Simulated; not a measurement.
# Al2N6Nb8, a composed functional: a self-consistent calculation at fixed positions

Program: an electronic-structure code (development build), plane waves with its own PAW datasets. The cell is a known structure type with other elements put in, at an estimated volume. It was generated, and needn't be a real material.

## Input

Lengths are in Å, energies in eV and positions fractional. Keys for the starting density, mixing and convergence are left out.

```yaml
crystal:
  lattice:
    - [1.539806, 2.667019, 0.0]
    - [-1.539806, 2.667019, 0.0]
    - [0.0, 0.0, 24.089129]
  atoms:
    - { symbol: Al, position: [0.3333, 0.3334, 0.25] }
    - { symbol: Al, position: [0.6666, 0.6667, 0.75] }
    - { symbol: "N", position: [0.0, 0.0, 0.0] }
    - { symbol: "N", position: [0.0, 0.0, 0.5] }
    - { symbol: Nb, position: [0.0, 0.0, 0.1547] }
    - { symbol: Nb, position: [0.0, 0.0, 0.6547] }
    - { symbol: Nb, position: [0.0, 0.0, 0.3453] }
    - { symbol: Nb, position: [0.0, 0.0, 0.8453] }
    - { symbol: Nb, position: [0.3333, 0.3334, 0.0542] }
    - { symbol: Nb, position: [0.6666, 0.6667, 0.5542] }
    - { symbol: Nb, position: [0.3333, 0.3334, 0.4458] }
    - { symbol: Nb, position: [0.6667, 0.6667, 0.9458] }
    - { symbol: "N", position: [0.6667, 0.6666, 0.10496] }
    - { symbol: "N", position: [0.3334, 0.3333, 0.60496] }
    - { symbol: "N", position: [0.6667, 0.6666, 0.39504] }
    - { symbol: "N", position: [0.3333, 0.3333, 0.89504] }
kpoints:
  mp_grid: { grid: [7, 7, 1], shift: [0.0, 0.0, 0.0] }
magnetization:
  spin_polarized: false
scf:
  occupations: { method: fermi_dirac }
  lower_state_search: "off"
hamiltonian:
  pseudopotentials: { kind: paw }
  xc:
    exchange: { pbe: { weight: 1.0, kappa: 0.627, mu: 0.268 } }
    correlation: pbe
basis:
  ecutwfc: 420
```

## Result

- Free energy: -40035.4066 eV per cell, -2502.2129 eV per atom (its zero depends on the PAW datasets)
- Energy extrapolated to zero smearing: -40035.2808 eV per cell
- Valence electrons: 140
- k-points at the start of the run: 25
- Spin: not polarised

Electrons near each atom are the smooth valence density's integral over a sphere (radii in Å: Al 1.40, N 1.02, Nb 1.40). The spheres may overlap, only waves up to 11 Å⁻¹ are summed, and the values aren't ionic charges.

| Atom | Electrons |
|---|---|
| Al 1 | 2.14 |
| Al 2 | 2.14 |
| N 3 | 5.09 |
| N 4 | 5.09 |
| Nb 5 | 11.65 |
| Nb 6 | 11.65 |
| Nb 7 | 11.65 |
| Nb 8 | 11.65 |
| Nb 9 | 11.85 |
| Nb 10 | 11.85 |
| Nb 11 | 11.85 |
| Nb 12 | 11.85 |
| N 13 | 5.17 |
| N 14 | 5.17 |
| N 15 | 5.17 |
| N 16 | 5.17 |

Long-wave Fourier components of the smooth valence density, as its integral over the cell times exp(-iG·r), in electrons:

| h k l | d, Å | Re | Im |
|---|---|---|---|
| 0 0 2 | 12.045 | 29.5 | 0.00 |
| 0 0 4 | 6.022 | -25.6 | 0.00 |
| 0 0 6 | 4.015 | 10.5 | 0.00 |
| 0 0 8 | 3.011 | -7.85 | 0.00 |
| 0 1 0 | 2.667 | 11.5 | 0.00 |
| 1 0 0 | 2.667 | 11.5 | 0.00 |
| 1 1 0 | 2.667 | 11.5 | 0.00 |
| 0 1 1 | 2.651 | -0.84 | 0.00 |
| 0 1 -1 | 2.651 | 0.84 | 0.00 |
| 1 0 1 | 2.651 | -0.83 | 0.00 |
| 1 0 -1 | 2.651 | 0.84 | 0.00 |
| 1 1 1 | 2.651 | 0.83 | 0.00 |
| 1 1 -1 | 2.651 | -0.84 | 0.00 |
| 0 1 2 | 2.604 | -12.4 | 0.00 |

This state isn't known to be the ground state.
